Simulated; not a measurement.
# Ru3Ti3Ge3, PBE: a self-consistent calculation at fixed positions

Program: an electronic-structure code (development build), plane waves with its own PAW datasets. The cell is a known structure type with other elements put in, then strained and with its atoms displaced. It was generated, and needn't be a real material.

## Input

Lengths are in Å, energies in eV and positions fractional. Keys for the starting density, mixing and convergence are left out.

```yaml
crystal:
  lattice:
    - [6.611994, 0.048185, -0.064309]
    - [-3.264268, 5.595107, -0.076153]
    - [-0.036034, -0.070075, 3.899692]
  atoms:
    - { symbol: Ru, position: [0.244254, 0.984758, 0.505145] }
    - { symbol: Ru, position: [0.745327, 0.741895, 0.507094] }
    - { symbol: Ru, position: [0.020945, 0.266506, 0.499603] }
    - { symbol: Ti, position: [0.591059, 0.009659, 0.017874] }
    - { symbol: Ti, position: [0.407526, 0.413027, 0.99553] }
    - { symbol: Ti, position: [0.986627, 0.586699, 0.998401] }
    - { symbol: Ge, position: [0.329745, 0.668185, 0.498416] }
    - { symbol: Ge, position: [0.6551, 0.32368, 0.50795] }
    - { symbol: Ge, position: [0.998251, 0.987045, 0.999016] }
kpoints:
  mp_grid: { grid: [3, 3, 5], shift: [0.5, 0.5, 0.0] }
magnetization:
  spin_polarized: false
scf:
  occupations: { method: fermi_dirac, width: 0.0528 }
  lower_state_search: "off"
hamiltonian:
  pseudopotentials: { kind: paw }
  xc: pbe
basis:
  ecutwfc: 420
```

## Result

- Free energy: -38024.5318 eV per cell, -4224.9480 eV per atom (its zero depends on the PAW datasets)
- Energy extrapolated to zero smearing: -38024.4928 eV per cell
- Valence electrons: 126
- k-points at the start of the run: 23
- Spin: not polarised

Electrons near each atom are the smooth valence density's integral over a sphere (radii in Å: Ru 1.40, Ti 1.40, Ge 1.40). The spheres may overlap, only waves up to 11 Å⁻¹ are summed, and the values aren't ionic charges.

| Atom | Electrons |
|---|---|
| Ru 1 | 15.33 |
| Ru 2 | 15.26 |
| Ru 3 | 15.23 |
| Ti 4 | 10.73 |
| Ti 5 | 10.73 |
| Ti 6 | 10.78 |
| Ge 7 | 13.50 |
| Ge 8 | 13.40 |
| Ge 9 | 13.47 |

Long-wave Fourier components of the smooth valence density, as its integral over the cell times exp(-iG·r), in electrons:

| h k l | d, Å | Re | Im |
|---|---|---|---|
| 1 0 0 | 5.733 | 6.30 | -1.51 |
| 1 -1 0 | 5.662 | 6.12 | -2.09 |
| 0 1 0 | 5.616 | 5.00 | 1.46 |
| 0 0 1 | 3.897 | -20.3 | 0.74 |
| 2 -1 0 | 3.305 | 13.0 | 5.48 |
| 1 1 0 | 3.278 | 8.95 | -3.91 |
| 1 0 -1 | 3.277 | 5.20 | 2.17 |
| 0 1 -1 | 3.259 | 5.34 | 0.48 |
| 1 -2 0 | 3.238 | 6.77 | -8.79 |
| 1 -1 1 | 3.214 | 6.56 | 0.41 |
| 1 -1 -1 | 3.206 | 3.83 | -2.04 |
| 1 0 1 | 3.172 | 5.11 | 2.96 |
| 0 1 1 | 3.148 | 5.42 | -1.34 |
| 2 0 0 | 2.866 | 3.79 | -3.04 |

This state isn't known to be the ground state.
